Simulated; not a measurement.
# ZrTe, r2SCAN: a self-consistent calculation at fixed positions

Program: an electronic-structure code (development build), plane waves with its own PAW datasets. The cell is a known structure type with other elements put in, at an estimated volume, with no exact symmetry. It was generated, and needn't be a real material.

## Input

Lengths are in Å, energies in eV and positions fractional. Keys for the starting density, mixing and convergence are left out.

```yaml
crystal:
  lattice:
    - [-0.03907591, 2.90517128, 2.87709972]
    - [2.90939568, -0.04491429, 2.88293912]
    - [2.8829381, 2.88455209, -0.01845672]
  atoms:
    - { symbol: Zr, position: [0.463541, 0.542781, 0.499134] }
    - { symbol: Te, position: [0.01706, 0.983623, 0.012788] }
kpoints:
  mp_grid: { grid: [5, 5, 5], shift: [0.5, 0.5, 0.5] }
magnetization:
  spin_polarized: false
scf:
  occupations: { method: cold, width: 0.0447 }
  lower_state_search: "off"
hamiltonian:
  pseudopotentials: { kind: paw }
  xc: r2scan
basis:
  ecutwfc: 500
```

## Result

- Free energy: -11190.9034 eV per cell, -5595.4517 eV per atom (its zero depends on the PAW datasets)
- Energy extrapolated to zero smearing: -11190.9035 eV per cell
- Valence electrons: 28
- k-points at the start of the run: 63
- Spin: not polarised

Electrons near each atom are the smooth valence density's integral over a sphere (radii in Å: Zr 1.40, Te 1.40). The spheres may overlap, only waves up to 11 Å⁻¹ are summed, and the values aren't ionic charges.

| Atom | Electrons |
|---|---|
| Zr 1 | 10.08 |
| Te 2 | 14.42 |

Long-wave Fourier components of the smooth valence density, as the integral over the cell of the density times exp(-iG·r), in electrons:

| h k l | d, Å | Re | Im |
|---|---|---|---|
| 0 1 0 | 3.386 | 3.85 | 2.92 |
| 1 0 0 | 3.377 | 3.78 | -2.69 |
| 0 0 1 | 3.346 | 3.62 | -0.88 |
| 1 1 1 | 3.318 | 3.64 | -0.65 |
| 1 0 1 | 2.917 | 14.5 | -0.35 |
| 0 1 1 | 2.915 | 14.6 | -1.30 |
| 1 1 0 | 2.889 | 14.7 | -0.26 |
| 1 -1 0 | 2.085 | 9.21 | 0.32 |
| 0 1 -1 | 2.061 | 9.35 | 0.23 |
| 1 0 -1 | 2.057 | 9.47 | 0.57 |
| 1 2 1 | 2.047 | 9.33 | -0.87 |
| 2 1 1 | 2.044 | 9.26 | -0.54 |
| 1 1 2 | 2.039 | 9.31 | -1.10 |
| 1 -1 1 | 1.772 | 2.65 | -2.57 |

This state isn't known to be the ground state.
